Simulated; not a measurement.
# TlO3, r2SCAN: a self-consistent calculation at fixed positions

Program: an electronic-structure code (development build), plane waves with its own PAW datasets. The cell is a known structure type with other elements put in, then strained and with its atoms displaced. It was generated, and needn't be a real material.

## Input

Lengths are in Å, energies in eV and positions fractional. Keys for the starting density, mixing and convergence are left out.

```yaml
crystal:
  lattice:
    - [3.785162, -0.006593, -0.010434]
    - [-0.006593, 3.771723, -0.008459]
    - [-0.010434, -0.008459, 3.808353]
  atoms:
    - { symbol: Tl, position: [0.028746, 0.004831, 0.006364] }
    - { symbol: O, position: [0.988747, 0.500869, 0.485761] }
    - { symbol: O, position: [0.505026, 0.984591, 0.500667] }
    - { symbol: O, position: [0.5072, 0.504082, 0.989032] }
kpoints:
  mp_grid: { grid: [5, 5, 5], shift: [0.0, 0.0, 0.0] }
magnetization:
  spin_polarized: false
scf:
  occupations: { method: tetrahedron }
  lower_state_search: "off"
hamiltonian:
  pseudopotentials: { kind: paw }
  xc: r2scan
basis:
  ecutwfc: 500
```

## Result

- Free energy: -13151.7962 eV per cell, -3287.9491 eV per atom (its zero depends on the PAW datasets)
- Valence electrons: 31
- k-points at the start of the run: 63
- Spin: not polarised

Electrons near each atom are the smooth valence density's integral over a sphere (radii in Å: Tl 1.40, O 0.95). The spheres may overlap, only waves up to 11 Å⁻¹ are summed, and the values aren't ionic charges.

| Atom | Electrons |
|---|---|
| Tl 1 | 10.85 |
| O 2 | 5.25 |
| O 3 | 5.25 |
| O 4 | 5.25 |

Long-wave Fourier components of the smooth valence density, as its integral over the cell times exp(-iG·r), in electrons:

| h k l | d, Å | Re | Im |
|---|---|---|---|
| 0 0 1 | 3.808 | 3.48 | -0.42 |
| 1 0 0 | 3.785 | 3.31 | -0.78 |
| 0 1 0 | 3.772 | 3.40 | 0.37 |
| 1 0 -1 | 2.692 | 2.03 | -0.42 |
| 0 1 -1 | 2.686 | 2.07 | -0.34 |
| 1 0 1 | 2.677 | 1.93 | -2.20 |
| 1 -1 0 | 2.676 | 2.01 | -0.78 |
| 0 1 1 | 2.674 | 2.02 | -0.62 |
| 1 1 0 | 2.667 | 1.89 | -2.06 |
| 1 1 -1 | 2.192 | 14.2 | -1.10 |
| 1 -1 -1 | 2.191 | 14.3 | -1.24 |
| 1 -1 1 | 2.189 | 14.2 | -0.60 |
| 1 1 1 | 2.177 | 14.1 | -0.46 |
| 0 0 2 | 1.904 | 11.6 | 0.54 |

This state isn't known to be the ground state.
